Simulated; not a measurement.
# GaHGeCaLaB6, a composed functional: a self-consistent calculation at fixed positions

Program: an electronic-structure code (development build), plane waves with its own PAW datasets. The cell is a stack of two films. It was generated, and needn't be a real material.

## Input

Lengths are in Å, energies in eV and positions fractional. Keys for the starting density, mixing and convergence are left out.

```yaml
crystal:
  lattice:
    - [4.256228, -0.058443, -0.004825]
    - [-0.063006, 4.578991, 0.014162]
    - [-0.00953, 0.025945, 8.377827]
  atoms:
    - { symbol: Ga, position: [0.903308, 0.744063, 0.081372] }
    - { symbol: H, position: [0.902272, 0.100302, 0.078012] }
    - { symbol: Ge, position: [0.90813, 0.593271, 0.397563] }
    - { symbol: Ca, position: [0.408295, 0.1679, 0.236331] }
    - { symbol: La, position: [0.548025, 0.015226, 0.837039] }
    - { symbol: B, position: [0.756033, 0.494506, 0.598245] }
    - { symbol: B, position: [0.043453, 0.203642, 0.59481] }
    - { symbol: B, position: [0.347703, 0.506751, 0.59511] }
    - { symbol: B, position: [0.048766, 0.80588, 0.602018] }
    - { symbol: B, position: [0.054653, 0.500637, 0.922963] }
    - { symbol: B, position: [0.052474, 0.505114, 0.73634] }
kpoints:
  mp_grid: { grid: [4, 4, 2], shift: [0.0, 0.5, 0.5] }
magnetization:
  spin_polarized: false
scf:
  occupations: { method: gaussian, width: 0.0772 }
  lower_state_search: "off"
hamiltonian:
  pseudopotentials: { kind: paw }
  xc: { exchange: { b88: 0.28, slater: 0.72 }, correlation: pbesol }
basis:
  ecutwfc: 420
```

## Result

- Free energy: -16713.6144 eV per cell, -1519.4195 eV per atom (its zero depends on the PAW datasets)
- Energy extrapolated to zero smearing: -16713.6120 eV per cell
- Valence electrons: 67
- k-points at the start of the run: 16
- Spin: not polarised

Electrons near each atom are the smooth valence density's integral over a sphere (radii in Å: Ga 1.40, H 0.66, Ge 1.40, Ca 1.40, La 1.40, B 1.15). The spheres may overlap, only waves up to 11 Å⁻¹ are summed, and the values aren't ionic charges.

| Atom | Electrons |
|---|---|
| Ga 1 | 12.50 |
| H 2 | 0.62 |
| Ge 3 | 13.35 |
| Ca 4 | 8.39 |
| La 5 | 8.17 |
| B 6 | 3.52 |
| B 7 | 2.95 |
| B 8 | 3.07 |
| B 9 | 3.13 |
| B 10 | 3.00 |
| B 11 | 3.64 |

Long-wave Fourier components of the smooth valence density, as its integral over the cell times exp(-iG·r), in electrons:

| h k l | d, Å | Re | Im |
|---|---|---|---|
| 0 0 1 | 8.378 | -0.03 | -5.00 |
| 0 1 0 | 4.578 | -6.54 | 9.91 |
| 1 0 0 | 4.255 | 13.7 | 8.61 |
| 0 0 2 | 4.189 | 1.36 | -0.80 |
| 0 1 1 | 4.027 | 14.6 | 5.85 |
| 0 1 -1 | 4.007 | 8.58 | 0.28 |
| 1 0 -1 | 3.797 | -6.15 | 6.17 |
| 1 0 1 | 3.791 | -0.45 | -3.49 |
| 1 -1 0 | 3.160 | -3.83 | -20.8 |
| 0 1 2 | 3.100 | -5.08 | 7.10 |
| 0 1 -2 | 3.081 | -8.79 | 15.0 |
| 1 1 0 | 3.075 | -24.4 | 12.0 |
| 1 0 -2 | 2.988 | 14.7 | 9.17 |
| 1 0 2 | 2.982 | 10.7 | 4.42 |

This state isn't known to be the ground state.
